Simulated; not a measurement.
# YN, HSE06: a self-consistent calculation at fixed positions

Program: an electronic-structure code (development build), plane waves with its own PAW datasets. The cell is a known structure type with other elements put in, at an estimated volume. It was generated, and needn't be a real material.

## Input

Lengths are in Å, energies in eV and positions fractional. Keys for the starting density, mixing and convergence are left out.

```yaml
crystal:
  lattice:
    - [0.0, 2.5117, 2.5117]
    - [2.5117, 0.0, 2.5117]
    - [2.5117, 2.5117, 0.0]
  atoms:
    - { symbol: "Y", position: [0.0, 0.0, 0.0] }
    - { symbol: "N", position: [0.5, 0.5, 0.5] }
kpoints:
  mp_grid: { grid: [4, 4, 4], shift: [0, 0, 0] }
magnetization:
  spin_polarized: false
scf:
  occupations: { method: cold, width: 0.1531 }
hamiltonian:
  pseudopotentials: { kind: paw }
  xc: hse06
basis:
  ecutwfc: 420
```

## Result

The hybrid ran on the mesh above. Its free energy and density were then corrected to a 6×6×6 mesh, by adding the change that a PBE run showed between the two meshes.

- Free energy: -4238.4588 eV per cell, -2119.2294 eV per atom (its zero depends on the PAW datasets)
- Valence electrons: 16
- k-points at the start of the run: 8
- Spin: not polarised

Electrons near each atom are the smooth valence density's integral over a sphere (radii in Å: Y 1.40, N 1.02). The spheres may overlap, only waves up to 11 Å⁻¹ are summed, and the values aren't ionic charges.

| Atom | Electrons |
|---|---|
| Y 1 | 8.86 |
| N 2 | 4.80 |

Long-wave Fourier components of the smooth valence density, as its integral over the cell times exp(-iG·r), in electrons:

| h k l | d, Å | Re | Im |
|---|---|---|---|
| 0 0 1 | 2.900 | 1.61 | 0.00 |
| 0 1 0 | 2.900 | 1.61 | 0.00 |
| 1 0 0 | 2.900 | 1.61 | 0.00 |
| 1 1 1 | 2.900 | 1.61 | 0.00 |
| 0 1 1 | 2.512 | 7.16 | 0.00 |
| 1 0 1 | 2.512 | 7.16 | 0.00 |
| 1 1 0 | 2.512 | 7.16 | 0.00 |
| 1 2 1 | 1.776 | 3.67 | 0.00 |
| 2 1 1 | 1.776 | 3.67 | 0.00 |
| 0 1 -1 | 1.776 | 3.67 | 0.00 |
| 1 0 -1 | 1.776 | 3.67 | 0.00 |
| 1 1 2 | 1.776 | 3.67 | 0.00 |
| 1 -1 0 | 1.776 | 3.67 | 0.00 |
| 0 1 2 | 1.515 | 0.36 | 0.00 |

This state isn't known to be the ground state.
